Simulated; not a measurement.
# Co2V4O12, PBE +U: a self-consistent calculation at fixed positions

Program: an electronic-structure code (development build), plane waves with its own PAW datasets. The cell matches entry 2002322 of the Crystallography Open Database, at 1.034 times its volume per atom.

## Input

Lengths are in Å, energies in eV and positions fractional. Keys for the starting density, mixing and convergence are left out.

```yaml
crystal:
  lattice:
    - [7.14129863, 1.77374074, -6.23219078]
    - [4.68008673, -1.77374074, 0.0]
    - [2.21887483, 1.77374074, 6.23219078]
  atoms:
    - { symbol: Co, position: [0.0, 0.0, 0.0] }
    - { symbol: Co, position: [0.5, 0.0, 0.5] }
    - { symbol: V, position: [0.2351, 0.7978, 0.5797] }
    - { symbol: V, position: [0.7351, 0.7978, 0.0797] }
    - { symbol: V, position: [0.2734, 0.1852, 0.9288] }
    - { symbol: V, position: [0.7734, 0.1852, 0.4288] }
    - { symbol: O, position: [0.2815, 0.635, 0.3915] }
    - { symbol: O, position: [0.7815, 0.635, 0.8915] }
    - { symbol: O, position: [0.2375, 0.327, 0.1275] }
    - { symbol: O, position: [0.7375, 0.327, 0.6275] }
    - { symbol: O, position: [0.3505, 0.952, 0.6275] }
    - { symbol: O, position: [0.8505, 0.952, 0.1275] }
    - { symbol: O, position: [0.1625, 0.022, 0.8855] }
    - { symbol: O, position: [0.6625, 0.022, 0.3855] }
    - { symbol: O, position: [0.072, 0.676, 0.636] }
    - { symbol: O, position: [0.572, 0.676, 0.136] }
    - { symbol: O, position: [0.444, 0.292, 0.88] }
    - { symbol: O, position: [0.944, 0.292, 0.38] }
kpoints:
  mp_grid: { grid: [3, 6, 3], shift: [0.0, 0.5, 0.5] }
magnetization:
  spin_polarized: true
scf:
  occupations: { method: fermi_dirac }
hamiltonian:
  pseudopotentials: { kind: paw }
  xc: pbe
  hubbard:
    projectors: all-electron-ortho-atomic
    sites:
      - { species: Co, l: d, u: 7.64, j: 0.84 }
      - { species: V, l: d, u: 6.78, j: 0.71 }
basis:
  ecutwfc: 420
```

## Result

- Free energy: -28688.8235 eV per cell, -1593.8235 eV per atom (its zero depends on the PAW datasets)
- Energy extrapolated to zero smearing: -28688.8235 eV per cell
- Valence electrons: 158
- k-points at the start of the run: 27
- Spin: collinear
- Total spin moment of the cell: about 6.0 μB

Electrons near each atom are the smooth valence density's integral over a sphere (radii in Å: Co 1.39, V 1.40, O 0.95). The spheres may overlap, only waves up to 11 Å⁻¹ are summed, and the values aren't ionic charges. The spin moments are the program's own, from other spheres that don't overlap.

| Atom | Electrons | Spin moment, μB |
|---|---|---|
| Co 1 | 16.17 | 2.60 |
| Co 2 | 16.17 | 2.60 |
| V 3 | 14.03 | 0.09 |
| V 4 | 14.03 | 0.09 |
| V 5 | 14.03 | 0.09 |
| V 6 | 14.03 | 0.09 |
| O 7 | 5.71 | -0.01 |
| O 8 | 5.71 | -0.01 |
| O 9 | 5.71 | -0.01 |
| O 10 | 5.71 | -0.01 |
| O 11 | 5.72 | -0.01 |
| O 12 | 5.72 | -0.01 |
| O 13 | 5.72 | -0.01 |
| O 14 | 5.72 | -0.01 |
| O 15 | 5.78 | -0.01 |
| O 16 | 5.78 | -0.01 |
| O 17 | 5.78 | -0.01 |
| O 18 | 5.78 | -0.01 |

Long-wave Fourier components of the smooth valence density, as its integral over the cell times exp(-iG·r), in electrons:

| h k l | d, Å | Re | Im |
|---|---|---|---|
| 1 0 -1 | 6.232 | -1.49 | 0.00 |
| 2 1 0 | 4.409 | 27.6 | 0.00 |
| 1 1 1 | 4.353 | -5.80 | 0.00 |
| 0 1 0 | 3.285 | 38.5 | 0.16 |
| 1 0 1 | 3.285 | 38.5 | -0.16 |
| 3 1 -1 | 3.137 | 56.5 | 0.00 |
| 2 0 -2 | 3.116 | 11.4 | 0.00 |
| 1 1 -1 | 3.088 | -18.5 | -3.09 |
| 2 0 0 | 3.088 | -18.5 | 3.08 |
| 0 1 2 | 3.077 | 62.9 | 0.00 |
| 0 0 2 | 2.753 | 43.3 | -1.17 |
| 1 -1 -1 | 2.753 | 43.3 | -1.17 |
| 2 1 -2 | 2.436 | 1.72 | -3.08 |
| 3 0 -1 | 2.436 | 1.72 | 3.08 |

This state isn't known to be the ground state.
